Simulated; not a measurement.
# SeHg, LDA with spin-orbit coupling: a self-consistent calculation at fixed positions

Program: an electronic-structure code (development build), plane waves with its own PAW datasets. The cell is a known structure type with other elements put in, at an estimated volume. It was generated, and needn't be a real material.

## Input

Lengths are in Å, energies in eV and positions fractional. Keys for the starting density, mixing and convergence are left out.

```yaml
crystal:
  lattice:
    - [0.0, 3.117599, 3.117599]
    - [3.117599, 0.0, 3.117599]
    - [3.117599, 3.117599, 0.0]
  atoms:
    - { symbol: Se, position: [0.25, 0.25, 0.25] }
    - { symbol: Hg, position: [0.0, 0.0, 0.0] }
kpoints:
  mp_grid: { grid: [5, 5, 5], shift: [0.0, 0.0, 0.0] }
magnetization:
  noncollinear: true
  spin_orbit: true
scf:
  occupations: { method: fermi_dirac, width: 0.0315 }
hamiltonian:
  pseudopotentials: { kind: paw_fr }
  xc: lda
basis:
  ecutwfc: 420
```

## Result

- Free energy: -18945.1940 eV per cell, -9472.5970 eV per atom (its zero depends on the PAW datasets)
- Energy extrapolated to zero smearing: -18945.1936 eV per cell
- Valence electrons: 36
- k-points at the start of the run: 10
- Spin: spinor wavefunctions, with every site's spin moment under 0.01 μB

Electrons near each atom are the smooth valence density's integral over a sphere (radii in Å: Se 1.40, Hg 1.40). The spheres may overlap, only waves up to 11 Å⁻¹ are summed, and the values aren't ionic charges.

| Atom | Electrons |
|---|---|
| Se 1 | 14.92 |
| Hg 2 | 18.52 |

Long-wave Fourier components of the smooth valence density, as its integral over the cell times exp(-iG·r), in electrons:

| h k l | d, Å | Re | Im |
|---|---|---|---|
| 0 0 1 | 3.600 | 14.2 | -12.0 |
| 0 1 0 | 3.600 | 14.2 | -12.0 |
| 1 0 0 | 3.600 | 14.2 | -12.0 |
| 1 1 1 | 3.600 | 14.2 | 12.0 |
| 0 1 1 | 3.118 | 1.74 | 0.00 |
| 1 0 1 | 3.118 | 1.74 | 0.00 |
| 1 1 0 | 3.118 | 1.74 | 0.00 |
| 0 1 -1 | 2.204 | 17.5 | 0.00 |
| 1 0 -1 | 2.204 | 17.5 | 0.00 |
| 1 1 2 | 2.204 | 17.5 | 0.00 |
| 1 -1 0 | 2.204 | 17.5 | 0.00 |
| 1 2 1 | 2.204 | 17.5 | 0.00 |
| 2 1 1 | 2.204 | 17.5 | 0.00 |
| 0 1 2 | 1.880 | 6.96 | 7.29 |

This state isn't known to be the ground state.
